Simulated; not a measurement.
# PIn, PBE: a self-consistent calculation at fixed positions

Program: an electronic-structure code (development build), plane waves with its own PAW datasets. The cell matches entry 1538565 of the Crystallography Open Database, at 1.026 times its volume per atom.

## Input

Lengths are in Å, energies in eV and positions fractional. Keys for the starting density, mixing and convergence are left out.

```yaml
crystal:
  lattice:
    - [0.0, 2.88003, 2.88003]
    - [2.88003, 0.0, 2.88003]
    - [2.88003, 2.88003, 0.0]
  atoms:
    - { symbol: P, position: [0.5, 0.5, 0.5] }
    - { symbol: In, position: [0.0, 0.0, 0.0] }
kpoints:
  mp_grid: { grid: [5, 5, 5], shift: [0.0, 0.0, 0.0] }
magnetization:
  spin_polarized: false
scf:
  occupations: { method: fermi_dirac }
  lower_state_search: "off"
hamiltonian:
  pseudopotentials: { kind: paw }
  xc: pbe
basis:
  ecutwfc: 420
```

## Result

- Free energy: -6353.4072 eV per cell, -3176.7036 eV per atom (its zero depends on the PAW datasets)
- Energy extrapolated to zero smearing: -6353.3883 eV per cell
- Valence electrons: 18
- k-points at the start of the run: 10
- Spin: not polarised

Electrons near each atom are the smooth valence density's integral over a sphere (radii in Å: P 1.39, In 1.40). The spheres may overlap, only waves up to 11 Å⁻¹ are summed, and the values aren't ionic charges.

| Atom | Electrons |
|---|---|
| P 1 | 4.26 |
| In 2 | 11.29 |

Long-wave Fourier components of the smooth valence density, as its integral over the cell times exp(-iG·r), in electrons:

| h k l | d, Å | Re | Im |
|---|---|---|---|
| 0 0 1 | 3.326 | 5.99 | 0.00 |
| 0 1 0 | 3.326 | 5.99 | 0.00 |
| 1 0 0 | 3.326 | 5.99 | 0.00 |
| 1 1 1 | 3.326 | 5.99 | 0.00 |
| 0 1 1 | 2.880 | 8.82 | 0.00 |
| 1 0 1 | 2.880 | 8.82 | 0.00 |
| 1 1 0 | 2.880 | 8.82 | 0.00 |
| 0 1 -1 | 2.037 | 5.21 | 0.00 |
| 1 0 -1 | 2.037 | 5.21 | 0.00 |
| 1 1 2 | 2.037 | 5.21 | 0.00 |
| 1 2 1 | 2.037 | 5.21 | 0.00 |
| 1 -1 0 | 2.037 | 5.21 | 0.00 |
| 2 1 1 | 2.037 | 5.21 | 0.00 |
| 0 1 2 | 1.737 | 3.84 | 0.00 |

This state isn't known to be the ground state.
